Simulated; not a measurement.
# CuC2N2S2, PBE: a self-consistent calculation at fixed positions

Program: an electronic-structure code (development build), plane waves with its own PAW datasets. The cell is a slab in vacuum. It was generated, and needn't be a real material.

## Input

Lengths are in Å, energies in eV and positions fractional. Keys for the starting density, mixing and convergence are left out.

```yaml
crystal:
  lattice:
    - [5.380644, 0.0, 0.0]
    - [-0.069989, 6.691199, 0.0]
    - [0.0, 0.0, 11.856557]
  atoms:
    - { symbol: Cu, position: [0.110129, 0.873625, 0.130043] }
    - { symbol: C, position: [0.627601, 0.659974, 0.13288] }
    - { symbol: C, position: [0.595791, 0.088344, 0.128737] }
    - { symbol: "N", position: [0.397917, 0.028417, 0.13171] }
    - { symbol: "N", position: [0.82116, 0.717454, 0.130637] }
    - { symbol: S, position: [0.347946, 0.575545, 0.141336] }
    - { symbol: S, position: [0.883235, 0.173517, 0.11995] }
kpoints:
  mp_grid: { grid: [4, 3, 1], shift: [0.0, 0.5, 0.0] }
magnetization:
  spin_polarized: false
scf:
  occupations: { method: fermi_dirac }
  lower_state_search: "off"
hamiltonian:
  pseudopotentials: { kind: paw }
  xc: pbe
basis:
  ecutwfc: 420
```

## Result

- Free energy: -9696.6046 eV per cell, -1385.2292 eV per atom (its zero depends on the PAW datasets)
- Energy extrapolated to zero smearing: -9696.5587 eV per cell
- Valence electrons: 49
- k-points at the start of the run: 7
- Spin: not polarised

Electrons near each atom are the smooth valence density's integral over a sphere (radii in Å: Cu 1.40, C 1.06, N 1.02, S 1.32). The spheres may overlap, only waves up to 11 Å⁻¹ are summed, and the values aren't ionic charges.

| Atom | Electrons |
|---|---|
| Cu 1 | 19.03 |
| C 2 | 5.17 |
| C 3 | 4.99 |
| N 4 | 5.49 |
| N 5 | 5.56 |
| S 6 | 5.71 |
| S 7 | 5.62 |

Long-wave Fourier components of the smooth valence density, as the integral over the cell of the density times exp(-iG·r), in electrons:

| h k l | d, Å | Re | Im |
|---|---|---|---|
| 0 0 1 | 11.857 | 32.3 | -34.6 |
| 0 1 0 | 6.691 | 14.9 | 15.3 |
| 0 0 2 | 5.928 | -2.98 | -42.7 |
| 0 1 1 | 5.827 | 21.7 | -0.50 |
| 0 1 -1 | 5.827 | -0.90 | 20.4 |
| 1 0 0 | 5.380 | 7.39 | -6.10 |
| 1 0 1 | 4.899 | 0.63 | -8.87 |
| 1 0 -1 | 4.899 | 10.1 | 1.23 |
| 0 1 2 | 4.437 | 14.2 | -15.9 |
| 0 1 -2 | 4.437 | -14.4 | 12.4 |
| 1 -1 0 | 4.215 | 1.36 | -13.2 |
| 1 1 0 | 4.172 | 13.8 | 1.09 |
| 1 0 2 | 3.984 | -5.58 | -6.13 |
| 1 0 -2 | 3.984 | 6.16 | 8.34 |

This state isn't known to be the ground state.
